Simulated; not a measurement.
# SiNa3H6, a composed functional: a self-consistent calculation at fixed positions

Program: an electronic-structure code (development build), plane waves with its own PAW datasets. The cell is a known structure type with other elements put in, then strained and with its atoms displaced. It was generated, and needn't be a real material.

## Input

Lengths are in Å, energies in eV and positions fractional. Keys for the starting density, mixing and convergence are left out.

```yaml
crystal:
  lattice:
    - [-0.078028, 5.312811, -0.049574]
    - [2.826795, -2.730511, 3.837497]
    - [2.435486, 2.65241, -3.615772]
  atoms:
    - { symbol: Si, position: [0.001901, 0.995555, 0.991856] }
    - { symbol: Na, position: [0.51015, 0.500345, 0.488292] }
    - { symbol: Na, position: [0.750121, 0.248399, 0.748217] }
    - { symbol: Na, position: [0.257519, 0.755309, 0.249793] }
    - { symbol: H, position: [0.218246, 0.215371, 0.775348] }
    - { symbol: H, position: [0.788719, 0.777758, 0.215618] }
    - { symbol: H, position: [0.207247, 0.232984, 0.241801] }
    - { symbol: H, position: [0.786343, 0.771371, 0.765906] }
    - { symbol: H, position: [0.764694, 0.233779, 0.240319] }
    - { symbol: H, position: [0.218022, 0.778186, 0.772893] }
kpoints:
  mp_grid: { grid: [4, 4, 5], shift: [0.0, 0.0, 0.0] }
magnetization:
  spin_polarized: false
scf:
  occupations: { method: cold, width: 0.0545 }
  lower_state_search: "off"
hamiltonian:
  pseudopotentials: { kind: paw }
  xc: { exchange: r2scan, correlation: pbe }
basis:
  ecutwfc: 500
```

## Result

- Free energy: -5201.5394 eV per cell, -520.1539 eV per atom (its zero depends on the PAW datasets)
- Energy extrapolated to zero smearing: -5201.5385 eV per cell
- Valence electrons: 37
- k-points at the start of the run: 42
- Spin: not polarised

Electrons near each atom are the smooth valence density's integral over a sphere (radii in Å: Si 1.40, Na 1.40, H 0.66). The spheres may overlap, only waves up to 11 Å⁻¹ are summed, and the values aren't ionic charges.

| Atom | Electrons |
|---|---|
| Si 1 | 3.91 |
| Na 2 | 8.55 |
| Na 3 | 8.23 |
| Na 4 | 8.23 |
| H 5 | 0.73 |
| H 6 | 0.72 |
| H 7 | 0.71 |
| H 8 | 0.73 |
| H 9 | 0.68 |
| H 10 | 0.71 |

Long-wave Fourier components of the smooth valence density, as its integral over the cell times exp(-iG·r), in electrons:

| h k l | d, Å | Re | Im |
|---|---|---|---|
| 0 1 0 | 4.457 | -4.30 | 0.04 |
| 1 -1 1 | 4.346 | -4.36 | -0.04 |
| 1 0 0 | 4.277 | -4.65 | 0.49 |
| 0 0 1 | 4.117 | -4.88 | -0.48 |
| 1 -1 0 | 3.786 | -3.63 | -0.51 |
| 0 1 -1 | 3.692 | -3.61 | -0.28 |
| 1 0 1 | 3.680 | -3.62 | 0.44 |
| 1 -2 1 | 2.745 | 18.7 | 0.11 |
| 1 1 0 | 2.670 | 18.4 | -0.84 |
| 2 -1 1 | 2.655 | 18.4 | -0.94 |
| 0 1 1 | 2.623 | 18.1 | 0.66 |
| 1 0 -1 | 2.552 | 17.8 | -1.27 |
| 1 -1 2 | 2.547 | 17.8 | 0.58 |
| 1 -2 0 | 2.322 | -6.08 | 0.23 |

This state isn't known to be the ground state.
